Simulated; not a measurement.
# Sb2Na2Ti2O, PBE +U: a self-consistent calculation at fixed positions

Program: an electronic-structure code (development build), plane waves with its own PAW datasets. The cell is strained, with displaced atoms. It was generated, and needn't be a real material.

## Input

Lengths are in Å, energies in eV and positions fractional. Keys for the starting density, mixing and convergence are left out.

```yaml
crystal:
  lattice:
    - [-0.016558, 4.100681, -0.018377]
    - [4.102871, -0.016558, 0.035818]
    - [1.971748, 2.078699, -8.454026]
  atoms:
    - { symbol: Sb, position: [0.11887, 0.159095, 0.758558], spin: 0.0 }
    - { symbol: Sb, position: [0.850804, 0.935306, 0.224201], spin: 0.0 }
    - { symbol: Na, position: [0.380648, 0.266896, 0.386704], spin: 0.0 }
    - { symbol: Na, position: [0.6853, 0.710524, 0.626251], spin: 0.0 }
    - { symbol: Ti, position: [0.540896, 0.046442, 0.997932], spin: 1.0 }
    - { symbol: Ti, position: [0.037614, 0.462395, 0.001389], spin: -1.0 }
    - { symbol: O, position: [0.460071, 0.521693, 0.016484], spin: 0.0 }
kpoints:
  mp_grid: { grid: [5, 5, 2], shift: [0.5, 0.5, 0.0] }
magnetization:
  spin_polarized: true
scf:
  occupations: { method: gaussian, width: 0.0114 }
hamiltonian:
  pseudopotentials: { kind: paw }
  xc: pbe
  hubbard:
    projectors: all-electron-ortho-atomic
    sites:
      - { species: Ti, l: d, u_eff: 5.06 }
      - { species: O, l: p, u_eff: 0.0 }
    v: [{ species: [Ti, O], l: [d, p], v: 0.59, r_cut: 2.145 }]
total_charge: 1
basis:
  ecutwfc: 420
```

## Result

- Free energy: -21513.0776 eV per cell, -3073.2968 eV per atom (its zero depends on the PAW datasets)
- Energy extrapolated to zero smearing: -21513.0776 eV per cell
- Valence electrons: 77
- k-points at the start of the run: 26
- Spin: collinear
- Total spin moment of the cell: about 0.4 μB

Electrons near each atom are the smooth valence density's integral over a sphere (radii in Å: Sb 1.40, Na 1.40, Ti 1.40, O 0.95). The spheres may overlap, only waves up to 11 Å⁻¹ are summed, and the values aren't ionic charges. The spin moments are the program's own, from other spheres that don't overlap.

| Atom | Electrons | Spin moment, μB |
|---|---|---|
| Sb 1 | 13.24 | 0.03 |
| Sb 2 | 13.32 | 0.04 |
| Na 3 | 8.29 | 0.00 |
| Na 4 | 8.25 | 0.00 |
| Ti 5 | 11.04 | 0.70 |
| Ti 6 | 11.42 | -0.50 |
| O 7 | 5.80 | 0.02 |

Long-wave Fourier components of the smooth valence density, as its integral over the cell times exp(-iG·r), in electrons:

| h k l | d, Å | Re | Im |
|---|---|---|---|
| 0 0 1 | 8.462 | 18.5 | 0.10 |
| 0 0 2 | 4.231 | 2.02 | -3.47 |
| 0 1 0 | 4.003 | 8.24 | -9.02 |
| 1 0 1 | 3.993 | 10.6 | 2.37 |
| 1 0 0 | 3.977 | 1.33 | 2.02 |
| 0 1 1 | 3.971 | 2.31 | -7.27 |
| 0 1 -1 | 3.345 | -4.01 | 0.81 |
| 1 0 2 | 3.331 | -3.67 | -5.41 |
| 1 0 -1 | 3.303 | -3.86 | -4.10 |
| 0 1 2 | 3.291 | -2.56 | -0.17 |
| 1 -1 0 | 2.912 | 18.1 | 8.06 |
| 1 1 1 | 2.889 | 21.2 | -1.13 |
| 0 0 3 | 2.821 | 20.8 | -3.12 |
| 1 -1 1 | 2.769 | -16.6 | 9.69 |

This state isn't known to be the ground state.
